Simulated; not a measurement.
# B4Ir6Er2, a composed functional: a self-consistent calculation at fixed positions

Program: an electronic-structure code (development build), plane waves with its own PAW datasets. The cell is a slab in vacuum. It was generated, and needn't be a real material.

## Input

Lengths are in Å, energies in eV and positions fractional. Keys for the starting density, mixing and convergence are left out.

```yaml
crystal:
  lattice:
    - [3.074832, 0.0, 0.0]
    - [-0.018869, -5.570833, 0.0]
    - [0.0, 0.0, 25.65460125]
  atoms:
    - { symbol: B, position: [0.913264, 0.614047, 0.40910791] }
    - { symbol: B, position: [0.99396, 0.056887, 0.58343703] }
    - { symbol: B, position: [0.942523, 0.058253, 0.45890876] }
    - { symbol: B, position: [0.884929, 0.626528, 0.66867542] }
    - { symbol: Ir, position: [0.406233, 0.878001, 0.44048261] }
    - { symbol: Ir, position: [0.400097, 0.406227, 0.62799529] }
    - { symbol: Ir, position: [0.457925, 0.582649, 0.33132458] }
    - { symbol: Ir, position: [0.426449, 0.098501, 0.52186537] }
    - { symbol: Ir, position: [0.421925, 0.369831, 0.43532345] }
    - { symbol: Ir, position: [0.35433, 0.871805, 0.62887446] }
    - { symbol: Er, position: [0.890375, 0.069895, 0.33758866] }
    - { symbol: Er, position: [0.011751, 0.625678, 0.52878883] }
kpoints:
  mp_grid: { grid: [6, 3, 1], shift: [0.5, 0.5, 0.0] }
magnetization:
  spin_polarized: false
scf:
  occupations: { method: fermi_dirac }
hamiltonian:
  pseudopotentials: { kind: paw }
  xc: { exchange: r2scan, correlation: pbesol }
efield:
  axis: 3
  dipole_correction: true
basis:
  ecutwfc: 500
```

## Result

- Free energy: -96613.3517 eV per cell, -8051.1126 eV per atom (its zero depends on the PAW datasets)
- Energy extrapolated to zero smearing: -96612.9080 eV per cell
- Valence electrons: 158
- k-points at the start of the run: 9
- Spin: not polarised

Electrons near each atom are the smooth valence density's integral over a sphere (radii in Å: B 1.15, Ir 1.40, Er 1.40). The spheres may overlap, only waves up to 11 Å⁻¹ are summed, and the values aren't ionic charges.

| Atom | Electrons |
|---|---|
| B 1 | 2.93 |
| B 2 | 3.17 |
| B 3 | 3.81 |
| B 4 | 2.60 |
| Ir 5 | 16.87 |
| Ir 6 | 15.90 |
| Ir 7 | 15.71 |
| Ir 8 | 16.40 |
| Ir 9 | 16.20 |
| Ir 10 | 16.17 |
| Er 11 | 19.95 |
| Er 12 | 20.05 |

Long-wave Fourier components of the smooth valence density, as its integral over the cell times exp(-iG·r), in electrons:

| h k l | d, Å | Re | Im |
|---|---|---|---|
| 0 0 1 | 25.655 | -122 | -13.8 |
| 0 0 2 | 12.827 | 43.1 | 10.4 |
| 0 0 3 | 8.552 | 16.8 | 5.67 |
| 0 0 4 | 6.414 | -23.3 | -13.4 |
| 0 1 0 | 5.571 | 2.38 | 7.68 |
| 0 1 1 | 5.444 | -6.63 | -11.6 |
| 0 1 -1 | 5.444 | 2.24 | -0.60 |
| 0 0 5 | 5.131 | -6.88 | 1.12 |
| 0 1 2 | 5.110 | 7.75 | 9.96 |
| 0 1 -2 | 5.110 | -4.93 | -3.86 |
| 0 1 3 | 4.668 | -5.23 | -4.74 |
| 0 1 -3 | 4.668 | 4.74 | 1.94 |
| 0 0 6 | 4.276 | 30.6 | 18.6 |
| 0 1 4 | 4.206 | 2.22 | 0.13 |

This state isn't known to be the ground state.
